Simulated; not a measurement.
# O6WPr2Ni, PBE: a self-consistent calculation at fixed positions

Program: an electronic-structure code (development build), plane waves with its own PAW datasets. The cell is a known structure type with other elements put in, then strained and with its atoms displaced. It was generated, and needn't be a real material.

## Input

Lengths are in Å, energies in eV and positions fractional. Keys for the starting density, mixing and convergence are left out.

```yaml
crystal:
  lattice:
    - [0.017584, 5.565738, -0.031399]
    - [5.626082, 0.017584, -0.003478]
    - [2.824309, 2.814017, -4.017545]
  atoms:
    - { symbol: O, position: [0.239052, 0.291581, 0.977285] }
    - { symbol: O, position: [0.282013, 0.775705, 0.989634] }
    - { symbol: O, position: [0.785099, 0.723496, 0.001792] }
    - { symbol: O, position: [0.701795, 0.216247, 0.052975] }
    - { symbol: O, position: [0.260021, 0.260536, 0.49144] }
    - { symbol: O, position: [0.764165, 0.759674, 0.496824] }
    - { symbol: W, position: [0.488482, 0.499061, 0.990242] }
    - { symbol: Pr, position: [0.763527, 0.248814, 0.494181] }
    - { symbol: Pr, position: [0.260353, 0.759493, 0.484294] }
    - { symbol: Ni, position: [0.001052, 0.005999, 0.009551] }
kpoints:
  mp_grid: { grid: [4, 4, 5], shift: [0.5, 0.0, 0.0] }
magnetization:
  spin_polarized: true
scf:
  occupations: { method: fermi_dirac }
hamiltonian:
  pseudopotentials: { kind: paw }
  xc: pbe
basis:
  ecutwfc: 420
```

## Result

- Free energy: -33505.9660 eV per cell, -3350.5966 eV per atom (its zero depends on the PAW datasets)
- Energy extrapolated to zero smearing: -33505.7850 eV per cell
- Valence electrons: 94
- k-points at the start of the run: 40
- Spin: collinear
- Total spin moment of the cell: about 7.0 μB

Electrons near each atom are the smooth valence density's integral over a sphere (radii in Å: O 0.95, W 1.40, Pr 1.40, Ni 1.38). The spheres may overlap, only waves up to 11 Å⁻¹ are summed, and the values aren't ionic charges. The spin moments are the program's own, from other spheres that don't overlap.

| Atom | Electrons | Spin moment, μB |
|---|---|---|
| O 1 | 5.79 | 0.05 |
| O 2 | 5.74 | 0.05 |
| O 3 | 5.66 | 0.04 |
| O 4 | 5.73 | 0.04 |
| O 5 | 5.70 | 0.04 |
| O 6 | 5.73 | 0.05 |
| W 7 | 13.29 | 0.17 |
| Pr 8 | 10.37 | 2.29 |
| Pr 9 | 10.38 | 2.24 |
| Ni 10 | 18.06 | 1.36 |

Long-wave Fourier components of the smooth valence density, as its integral over the cell times exp(-iG·r), in electrons:

| h k l | d, Å | Re | Im |
|---|---|---|---|
| 0 1 1 | 4.604 | 3.65 | -2.14 |
| 0 1 0 | 4.599 | 5.78 | -0.47 |
| 1 0 1 | 4.593 | 6.34 | -2.23 |
| 1 0 0 | 4.545 | 4.76 | -1.05 |
| 0 0 1 | 4.000 | 18.7 | -2.47 |
| 1 1 1 | 3.969 | 18.6 | -0.78 |
| 1 -1 0 | 3.944 | 18.4 | 1.17 |
| 1 1 2 | 2.830 | 21.3 | -1.59 |
| 1 -1 1 | 2.818 | 20.8 | 1.69 |
| 0 2 1 | 2.813 | 22.1 | -0.96 |
| 1 1 0 | 2.805 | 20.7 | 1.76 |
| 1 -1 -1 | 2.799 | 21.3 | -1.67 |
| 2 0 1 | 2.783 | 22.0 | -0.46 |
| 1 0 2 | 2.415 | 10.8 | -2.68 |

A later search on this cell and these settings reached a state 2.1 meV per atom lower, so the state above isn't the ground state. An open f shell has many self-consistent states, and a run often ends in a higher one.
